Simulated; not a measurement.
# Ta6Tm2, r2SCAN +U: a self-consistent calculation at fixed positions

Program: an electronic-structure code (development build), plane waves with its own PAW datasets. The cell is a known structure type with other elements put in, at an estimated volume. It was generated, and needn't be a real material.

## Input

Lengths are in Å, energies in eV and positions fractional. Keys for the starting density, mixing and convergence are left out.

```yaml
crystal:
  lattice:
    - [5.22986179, 0.0, 0.0]
    - [0.0, 5.22986179, 0.0]
    - [0.0, 0.0, 5.22986179]
  atoms:
    - { symbol: Ta, position: [0.25, 0.0, 0.5] }
    - { symbol: Ta, position: [0.5, 0.75, 0.0] }
    - { symbol: Ta, position: [0.75, 0.0, 0.5] }
    - { symbol: Ta, position: [0.5, 0.25, 0.0] }
    - { symbol: Ta, position: [0.0, 0.5, 0.75] }
    - { symbol: Ta, position: [0.0, 0.5, 0.25] }
    - { symbol: Tm, position: [0.0, 0.0, 0.0], spin: 2.0 }
    - { symbol: Tm, position: [0.5, 0.5, 0.5], spin: 2.0 }
kpoints:
  mp_grid: { grid: [4, 4, 4], shift: [0.5, 0.5, 0.5] }
magnetization:
  spin_polarized: true
scf:
  occupations: { method: fermi_dirac }
hamiltonian:
  pseudopotentials: { kind: paw }
  xc: r2scan
  hubbard:
    projectors: all-electron-ortho-atomic
    sites: [{ species: Tm, l: f, u_eff: 4.59 }]
basis:
  ecutwfc: 500
```

## Result

- Free energy: -85506.4060 eV per cell, -10688.3008 eV per atom (its zero depends on the PAW datasets)
- Energy extrapolated to zero smearing: -85506.2703 eV per cell
- Valence electrons: 124
- k-points at the start of the run: 32 (the crystal's symmetry wasn't imposed)
- Spin: collinear
- Total spin moment of the cell: about 4.4 μB

Electrons near each atom are the smooth valence density's integral over a sphere (radii in Å: Ta 1.40, Tm 1.40). The spheres may overlap, only waves up to 11 Å⁻¹ are summed, and the values aren't ionic charges. The spin moments are the program's own, from other spheres that don't overlap.

| Atom | Electrons | Spin moment, μB |
|---|---|---|
| Ta 1 | 11.42 | 0.02 |
| Ta 2 | 11.42 | 0.02 |
| Ta 3 | 11.42 | 0.02 |
| Ta 4 | 11.42 | 0.02 |
| Ta 5 | 11.42 | 0.02 |
| Ta 6 | 11.42 | 0.02 |
| Tm 7 | 21.30 | 2.04 |
| Tm 8 | 21.30 | 2.04 |

Long-wave Fourier components of the smooth valence density, as its integral over the cell times exp(-iG·r), in electrons:

| h k l | d, Å | Re | Im |
|---|---|---|---|
| 0 1 1 | 3.698 | 18.6 | 0.00 |
| 0 1 -1 | 3.698 | 18.6 | 0.00 |
| 1 0 1 | 3.698 | 18.6 | 0.00 |
| 1 0 -1 | 3.698 | 18.6 | 0.00 |
| 1 1 0 | 3.698 | 18.6 | 0.00 |
| 1 -1 0 | 3.698 | 18.6 | 0.00 |
| 0 0 2 | 2.615 | 39.6 | 0.00 |
| 0 2 0 | 2.615 | 39.6 | 0.00 |
| 2 0 0 | 2.615 | 39.6 | 0.00 |
| 0 1 2 | 2.339 | 18.3 | 0.00 |
| 0 1 -2 | 2.339 | 18.3 | 0.00 |
| 0 2 1 | 2.339 | -18.3 | 0.00 |
| 0 2 -1 | 2.339 | -18.3 | 0.00 |
| 1 0 2 | 2.339 | -18.3 | 0.00 |

This state isn't known to be the ground state. An open f shell has many self-consistent states, and a run often ends in a higher one.
